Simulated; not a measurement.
# Cu4Se3Rb, a composed functional: a self-consistent calculation at fixed positions

Program: an electronic-structure code (development build), plane waves with its own PAW datasets. The cell is a known structure type with other elements put in, then strained and with its atoms displaced. It was generated, and needn't be a real material.

## Input

Lengths are in Å, energies in eV and positions fractional. Keys for the starting density, mixing and convergence are left out.

```yaml
crystal:
  lattice:
    - [4.008902, -0.007531, 0.028992]
    - [-0.007531, 3.898839, -0.039203]
    - [0.070122, -0.094818, 9.579001]
  atoms:
    - { symbol: Cu, position: [0.00433, 0.485644, 0.16705] }
    - { symbol: Cu, position: [0.510078, 0.996234, 0.172412] }
    - { symbol: Cu, position: [0.00103, 0.525391, 0.840087] }
    - { symbol: Cu, position: [0.521974, 0.00278, 0.838723] }
    - { symbol: Se, position: [0.523105, 0.5233, 0.994796] }
    - { symbol: Se, position: [0.030807, 0.980583, 0.306791] }
    - { symbol: Se, position: [0.974761, 0.995565, 0.691752] }
    - { symbol: Rb, position: [0.532453, 0.490901, 0.505303] }
kpoints:
  mp_grid: { grid: [5, 5, 2], shift: [0.0, 0.0, 0.5] }
magnetization:
  spin_polarized: false
scf:
  occupations: { method: gaussian, width: 0.0602 }
  lower_state_search: "off"
hamiltonian:
  pseudopotentials: { kind: paw }
  xc:
    exchange: { pbe: { weight: 1.0, kappa: 1.008, mu: 0.2388 } }
    correlation: lyp
basis:
  ecutwfc: 420
```

## Result

- Free energy: -46271.0892 eV per cell, -5783.8862 eV per atom (its zero depends on the PAW datasets)
- Energy extrapolated to zero smearing: -46271.0853 eV per cell
- Valence electrons: 133
- k-points at the start of the run: 25
- Spin: not polarised

Electrons near each atom are the smooth valence density's integral over a sphere (radii in Å: Cu 1.40, Se 1.40, Rb 1.40). The spheres may overlap, only waves up to 11 Å⁻¹ are summed, and the values aren't ionic charges.

| Atom | Electrons |
|---|---|
| Cu 1 | 18.64 |
| Cu 2 | 18.65 |
| Cu 3 | 18.68 |
| Cu 4 | 18.72 |
| Se 5 | 15.31 |
| Se 6 | 15.30 |
| Se 7 | 15.29 |
| Rb 8 | 7.58 |

Long-wave Fourier components of the smooth valence density, as its integral over the cell times exp(-iG·r), in electrons:

| h k l | d, Å | Re | Im |
|---|---|---|---|
| 0 0 1 | 9.577 | 33.7 | -0.34 |
| 0 0 2 | 4.788 | -33.3 | 2.16 |
| 1 0 0 | 4.009 | 7.27 | 5.25 |
| 0 1 0 | 3.898 | 7.52 | 4.61 |
| 1 0 1 | 3.717 | -20.3 | 1.96 |
| 1 0 -1 | 3.679 | -9.50 | 2.42 |
| 0 1 -1 | 3.636 | -14.2 | 2.67 |
| 0 1 1 | 3.586 | -17.6 | 1.51 |
| 0 0 3 | 3.192 | -32.7 | 7.01 |
| 1 0 2 | 3.096 | -29.4 | 0.66 |
| 0 1 -2 | 3.053 | -29.2 | -0.20 |
| 1 0 -2 | 3.052 | -31.5 | 2.52 |
| 0 1 2 | 2.994 | -35.8 | -0.39 |
| 1 -1 0 | 2.800 | -21.7 | -0.42 |

This state isn't known to be the ground state.
